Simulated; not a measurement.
# Cr2Pb2, PBE with spin-orbit coupling: a self-consistent calculation at fixed positions

Program: an electronic-structure code (development build), plane waves with its own PAW datasets. The cell is a known structure type with other elements put in, at an estimated volume. It was generated, and needn't be a real material.

## Input

Lengths are in Å, energies in eV and positions fractional. Keys for the starting density, mixing and convergence are left out.

```yaml
crystal:
  lattice:
    - [2.11178, 3.657709, 0.0]
    - [-2.11178, 3.657709, 0.0]
    - [0.0, 0.0, 5.593031]
  atoms:
    - { symbol: Cr, position: [0.0, 0.0, 0.0] }
    - { symbol: Cr, position: [0.0, 0.0, 0.5] }
    - { symbol: Pb, position: [0.33333, 0.33334, 0.25] }
    - { symbol: Pb, position: [0.66666, 0.66667, 0.75] }
kpoints:
  mp_grid: { grid: [5, 5, 3], shift: [0.0, 0.0, 0.5] }
magnetization:
  noncollinear: true
  spin_orbit: true
scf:
  occupations: { method: fermi_dirac }
hamiltonian:
  pseudopotentials: { kind: paw_fr }
  xc: pbe
basis:
  ecutwfc: 420
```

## Result

- Free energy: -30641.8843 eV per cell, -7660.4711 eV per atom (its zero depends on the PAW datasets)
- Energy extrapolated to zero smearing: -30641.7179 eV per cell
- Valence electrons: 56
- k-points at the start of the run: 10
- Spin: spinor wavefunctions, with every site's spin moment under 0.01 μB

Electrons near each atom are the smooth valence density's integral over a sphere (radii in Å: Cr 1.40, Pb 1.40). The spheres may overlap, only waves up to 11 Å⁻¹ are summed, and the values aren't ionic charges.

| Atom | Electrons |
|---|---|
| Cr 1 | 13.19 |
| Cr 2 | 13.19 |
| Pb 3 | 12.22 |
| Pb 4 | 12.22 |

Long-wave Fourier components of the smooth valence density, as its integral over the cell times exp(-iG·r), in electrons:

| h k l | d, Å | Re | Im |
|---|---|---|---|
| 0 1 0 | 3.658 | 12.1 | 0.00 |
| 1 0 0 | 3.658 | 12.1 | 0.00 |
| 1 1 0 | 3.658 | 12.1 | 0.00 |
| 0 1 1 | 3.061 | -13.2 | 0.00 |
| 0 1 -1 | 3.061 | 13.2 | 0.00 |
| 1 0 1 | 3.061 | -13.2 | 0.00 |
| 1 0 -1 | 3.061 | 13.2 | 0.00 |
| 1 1 1 | 3.061 | 13.2 | 0.00 |
| 1 1 -1 | 3.061 | -13.2 | 0.00 |
| 0 0 2 | 2.796 | 3.67 | 0.00 |
| 0 1 2 | 2.222 | 19.6 | 0.00 |
| 0 1 -2 | 2.222 | 19.6 | 0.00 |
| 1 1 2 | 2.222 | 19.6 | 0.00 |
| 1 1 -2 | 2.222 | 19.6 | 0.00 |

A later search on this cell and these settings reached a state 411 meV per atom lower, so the state above isn't the ground state.
